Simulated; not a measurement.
# AuLu, PBE0: a self-consistent calculation at fixed positions

Program: an electronic-structure code (development build), plane waves with its own PAW datasets. The cell is a known structure type with other elements put in, then strained and with its atoms displaced. It was generated, and needn't be a real material.

## Input

Lengths are in Å, energies in eV and positions fractional. Keys for the starting density, mixing and convergence are left out.

```yaml
crystal:
  lattice:
    - [3.442607, 0.003171, 0.007159]
    - [0.003171, 3.435515, 0.016001]
    - [0.007159, 0.016001, 3.46721]
  atoms:
    - { symbol: Au, position: [0.987104, 0.98376, 0.031044] }
    - { symbol: Lu, position: [0.524307, 0.479446, 0.492656] }
kpoints:
  mp_grid: { grid: [3, 3, 3], shift: [0, 0, 0] }
magnetization:
  spin_polarized: false
scf:
  occupations: { method: fermi_dirac, width: 0.0254 }
hamiltonian:
  pseudopotentials: { kind: paw }
  xc: pbe0
basis:
  ecutwfc: 420
```

## Result

The hybrid ran on the mesh above. Its free energy and density were then corrected to a 5×5×5 mesh, by adding the change that a PBE run showed between the two meshes.

- Free energy: -27880.7962 eV per cell, -13940.3981 eV per atom (its zero depends on the PAW datasets)
- Valence electrons: 44
- k-points at the start of the run: 14
- Spin: not polarised

Electrons near each atom are the smooth valence density's integral over a sphere (radii in Å: Au 1.40, Lu 1.40). The spheres may overlap, only waves up to 11 Å⁻¹ are summed, and the values aren't ionic charges.

| Atom | Electrons |
|---|---|
| Au 1 | 18.04 |
| Lu 2 | 22.91 |

Long-wave Fourier components of the smooth valence density, as its integral over the cell times exp(-iG·r), in electrons:

| h k l | d, Å | Re | Im |
|---|---|---|---|
| 0 0 1 | 3.467 | -5.60 | -3.43 |
| 1 0 0 | 3.443 | -5.17 | 3.90 |
| 0 1 0 | 3.435 | -5.25 | -1.04 |
| 0 1 1 | 2.452 | 24.1 | 1.73 |
| 1 0 1 | 2.448 | 24.3 | -2.66 |
| 1 0 -1 | 2.438 | 23.6 | -0.38 |
| 1 1 0 | 2.434 | 24.1 | 1.36 |
| 1 -1 0 | 2.429 | 23.7 | -4.34 |
| 0 1 -1 | 2.429 | 23.8 | 3.98 |
| 1 1 1 | 2.001 | -5.69 | -0.37 |
| 1 -1 -1 | 1.993 | -5.14 | 5.25 |
| 1 -1 1 | 1.986 | -5.47 | 1.45 |
| 1 1 -1 | 1.983 | -6.13 | 3.40 |
| 0 0 2 | 1.734 | 15.5 | -1.06 |

This state isn't known to be the ground state.
